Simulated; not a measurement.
# Be2K2F8V, PBEsol: a self-consistent calculation at fixed positions

Program: an electronic-structure code (development build), plane waves with its own PAW datasets. The cell is a known structure type with other elements put in, at an estimated volume. It was generated, and needn't be a real material.

## Input

Lengths are in Å, energies in eV and positions fractional. Keys for the starting density, mixing and convergence are left out.

```yaml
crystal:
  lattice:
    - [5.26451, 0.0, 0.0]
    - [-2.632255, 4.559201, 0.0]
    - [-2.632255, 1.51973, 6.594709]
  atoms:
    - { symbol: Be, position: [0.407, 0.593, 0.221] }
    - { symbol: Be, position: [0.593, 0.407, 0.779] }
    - { symbol: K, position: [0.206, 0.794, 0.618] }
    - { symbol: K, position: [0.794, 0.206, 0.382] }
    - { symbol: F, position: [0.33, 0.67, 0.99] }
    - { symbol: F, position: [0.67, 0.33, 0.01] }
    - { symbol: V, position: [0.0, 0.0, 0.0] }
    - { symbol: F, position: [0.277, 0.723, 0.293] }
    - { symbol: F, position: [0.277, 0.261, 0.293] }
    - { symbol: F, position: [0.739, 0.723, 0.293] }
    - { symbol: F, position: [0.723, 0.277, 0.707] }
    - { symbol: F, position: [0.261, 0.277, 0.707] }
    - { symbol: F, position: [0.723, 0.739, 0.707] }
kpoints:
  mp_grid: { grid: [4, 4, 3], shift: [0.5, 0.5, 0.0] }
magnetization:
  spin_polarized: false
scf:
  occupations: { method: fermi_dirac }
  lower_state_search: "off"
hamiltonian:
  pseudopotentials: { kind: paw }
  xc: pbesol
basis:
  ecutwfc: 420
```

## Result

- Free energy: -12512.9529 eV per cell, -962.5348 eV per atom (its zero depends on the PAW datasets)
- Energy extrapolated to zero smearing: -12512.7266 eV per cell
- Valence electrons: 91
- k-points at the start of the run: 16
- Spin: not polarised

Electrons near each atom are the smooth valence density's integral over a sphere (radii in Å: Be 1.31, K 1.40, F 0.96, V 1.40). The spheres may overlap, only waves up to 11 Å⁻¹ are summed, and the values aren't ionic charges.

| Atom | Electrons |
|---|---|
| Be 1 | 7.21 |
| Be 2 | 7.21 |
| K 3 | 7.90 |
| K 4 | 7.90 |
| F 5 | 6.75 |
| F 6 | 6.75 |
| V 7 | 11.26 |
| F 8 | 6.77 |
| F 9 | 6.77 |
| F 10 | 6.77 |
| F 11 | 6.77 |
| F 12 | 6.77 |
| F 13 | 6.77 |

Long-wave Fourier components of the smooth valence density, as its integral over the cell times exp(-iG·r), in electrons:

| h k l | d, Å | Re | Im |
|---|---|---|---|
| 0 0 1 | 6.595 | 3.22 | 0.00 |
| 0 1 0 | 4.443 | 0.72 | 0.00 |
| 1 0 0 | 4.443 | 0.72 | 0.00 |
| 1 -1 -1 | 4.443 | 0.72 | 0.00 |
| 0 1 1 | 4.141 | 5.90 | 0.00 |
| 1 0 -1 | 4.141 | 5.90 | 0.00 |
| 1 -1 0 | 4.141 | 5.90 | 0.00 |
| 0 1 -1 | 3.352 | -1.69 | 0.00 |
| 1 0 1 | 3.352 | -1.69 | 0.00 |
| 1 -1 -2 | 3.352 | -1.69 | 0.00 |
| 0 0 2 | 3.297 | -9.63 | 0.00 |
| 0 1 2 | 2.988 | 11.0 | 0.00 |
| 1 0 -2 | 2.988 | 11.0 | 0.00 |
| 1 -1 1 | 2.988 | 11.0 | 0.00 |

This state isn't known to be the ground state.
